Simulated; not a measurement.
# Ta2ZnN2, RPBE: a self-consistent calculation at fixed positions

Program: an electronic-structure code (development build), plane waves with its own PAW datasets. The cell is a known structure type with other elements put in, then strained and with its atoms displaced. It was generated, and needn't be a real material.

## Input

Lengths are in Å, energies in eV and positions fractional. Keys for the starting density, mixing and convergence are left out.

```yaml
crystal:
  lattice:
    - [0.192936, 3.514442, -0.042373]
    - [3.450649, 0.192936, 0.10726]
    - [1.653166, 1.920304, -5.723188]
  atoms:
    - { symbol: Ta, position: [0.369464, 0.319289, 0.310168] }
    - { symbol: Ta, position: [0.690689, 0.6427, 0.69227] }
    - { symbol: Zn, position: [0.999505, 0.951883, 0.994499] }
    - { symbol: "N", position: [0.134262, 0.155633, 0.716219] }
    - { symbol: "N", position: [0.858947, 0.858419, 0.287155] }
kpoints:
  mp_grid: { grid: [5, 5, 3], shift: [0.0, 0.0, 0.0] }
magnetization:
  spin_polarized: false
scf:
  occupations: { method: fermi_dirac }
  lower_state_search: "off"
hamiltonian:
  pseudopotentials: { kind: paw }
  xc: rpbe
basis:
  ecutwfc: 420
```

## Result

- Free energy: -23982.6390 eV per cell, -4796.5278 eV per atom (its zero depends on the PAW datasets)
- Energy extrapolated to zero smearing: -23982.5856 eV per cell
- Valence electrons: 48
- k-points at the start of the run: 38
- Spin: not polarised

Electrons near each atom are the smooth valence density's integral over a sphere (radii in Å: Ta 1.40, Zn 1.40, N 1.02). The spheres may overlap, only waves up to 11 Å⁻¹ are summed, and the values aren't ionic charges.

| Atom | Electrons |
|---|---|
| Ta 1 | 10.96 |
| Ta 2 | 10.98 |
| Zn 3 | 13.05 |
| N 4 | 5.05 |
| N 5 | 4.99 |

Long-wave Fourier components of the smooth valence density, as its integral over the cell times exp(-iG·r), in electrons:

| h k l | d, Å | Re | Im |
|---|---|---|---|
| 0 0 1 | 5.746 | 1.14 | 0.45 |
| 1 0 1 | 3.373 | 4.61 | 2.15 |
| 0 1 0 | 3.344 | 5.10 | 1.53 |
| 1 0 0 | 3.319 | 5.94 | 1.62 |
| 0 1 1 | 3.232 | 4.41 | 1.66 |
| 0 0 2 | 2.873 | -6.54 | 0.84 |
| 0 1 -1 | 2.638 | 12.7 | 3.67 |
| 1 0 2 | 2.620 | 12.5 | -1.61 |
| 1 1 1 | 2.598 | 24.0 | 1.50 |
| 1 0 -1 | 2.546 | 12.5 | -2.29 |
| 0 1 2 | 2.480 | 11.5 | 4.09 |
| 1 1 0 | 2.391 | 1.53 | 2.49 |
| 1 1 2 | 2.345 | 2.96 | 2.89 |
| 1 -1 0 | 2.323 | 20.6 | -4.54 |

This state isn't known to be the ground state.
